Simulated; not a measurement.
# F6NaBiCs2, PBE: a self-consistent calculation at fixed positions

Program: an electronic-structure code (development build), plane waves with its own PAW datasets. The cell is strained, with displaced atoms. It was generated, and needn't be a real material.

## Input

Lengths are in Å, energies in eV and positions fractional. Keys for the starting density, mixing and convergence are left out.

```yaml
crystal:
  lattice:
    - [-0.00436, 4.648081, 4.625564]
    - [4.616223, 0.020056, 4.601148]
    - [4.602074, 4.609516, 0.034205]
  atoms:
    - { symbol: F, position: [0.763132, 0.215029, 0.271449] }
    - { symbol: F, position: [0.234409, 0.751012, 0.260175] }
    - { symbol: F, position: [0.249393, 0.767168, 0.761905] }
    - { symbol: F, position: [0.768289, 0.219006, 0.748671] }
    - { symbol: F, position: [0.256246, 0.237328, 0.741516] }
    - { symbol: F, position: [0.751884, 0.707341, 0.271576] }
    - { symbol: Na, position: [0.489042, 0.511425, 0.534324] }
    - { symbol: Bi, position: [0.029501, 0.013814, 0.94124] }
    - { symbol: Cs, position: [0.253073, 0.246015, 0.248314] }
    - { symbol: Cs, position: [0.771211, 0.72369, 0.798102] }
kpoints:
  mp_grid: { grid: [4, 4, 4], shift: [0.0, 0.5, 0.0] }
magnetization:
  spin_polarized: false
scf:
  occupations: { method: fermi_dirac }
  lower_state_search: "off"
hamiltonian:
  pseudopotentials: { kind: paw }
  xc: pbe
basis:
  ecutwfc: 420
```

## Result

- Free energy: -30083.1407 eV per cell, -3008.3141 eV per atom (its zero depends on the PAW datasets)
- Energy extrapolated to zero smearing: -30083.1407 eV per cell
- Valence electrons: 84
- k-points at the start of the run: 32
- Spin: not polarised

Electrons near each atom are the smooth valence density's integral over a sphere (radii in Å: F 0.96, Na 1.40, Bi 1.40, Cs 1.40). The spheres may overlap, only waves up to 11 Å⁻¹ are summed, and the values aren't ionic charges.

| Atom | Electrons |
|---|---|
| F 1 | 6.65 |
| F 2 | 6.66 |
| F 3 | 6.77 |
| F 4 | 6.72 |
| F 5 | 6.72 |
| F 6 | 6.67 |
| Na 7 | 8.42 |
| Bi 8 | 12.87 |
| Cs 9 | 6.69 |
| Cs 10 | 6.70 |

Long-wave Fourier components of the smooth valence density, as its integral over the cell times exp(-iG·r), in electrons:

| h k l | d, Å | Re | Im |
|---|---|---|---|
| 1 0 0 | 5.348 | 6.03 | -2.52 |
| 1 1 1 | 5.341 | 2.70 | 2.77 |
| 0 1 0 | 5.310 | 5.05 | -0.41 |
| 0 0 1 | 5.288 | 2.76 | 5.25 |
| 1 0 1 | 4.619 | 20.5 | 0.92 |
| 0 1 1 | 4.611 | 19.7 | 4.53 |
| 1 1 0 | 4.596 | 20.2 | -3.67 |
| 2 1 1 | 3.279 | 10.5 | -6.17 |
| 1 -1 0 | 3.270 | 11.0 | -1.10 |
| 1 2 1 | 3.259 | 11.2 | -3.23 |
| 1 1 2 | 3.257 | 8.93 | 1.70 |
| 1 0 -1 | 3.252 | 9.19 | -2.75 |
| 0 1 -1 | 3.237 | 9.62 | -3.12 |
| 2 0 1 | 2.796 | -0.40 | 0.78 |

This state isn't known to be the ground state.
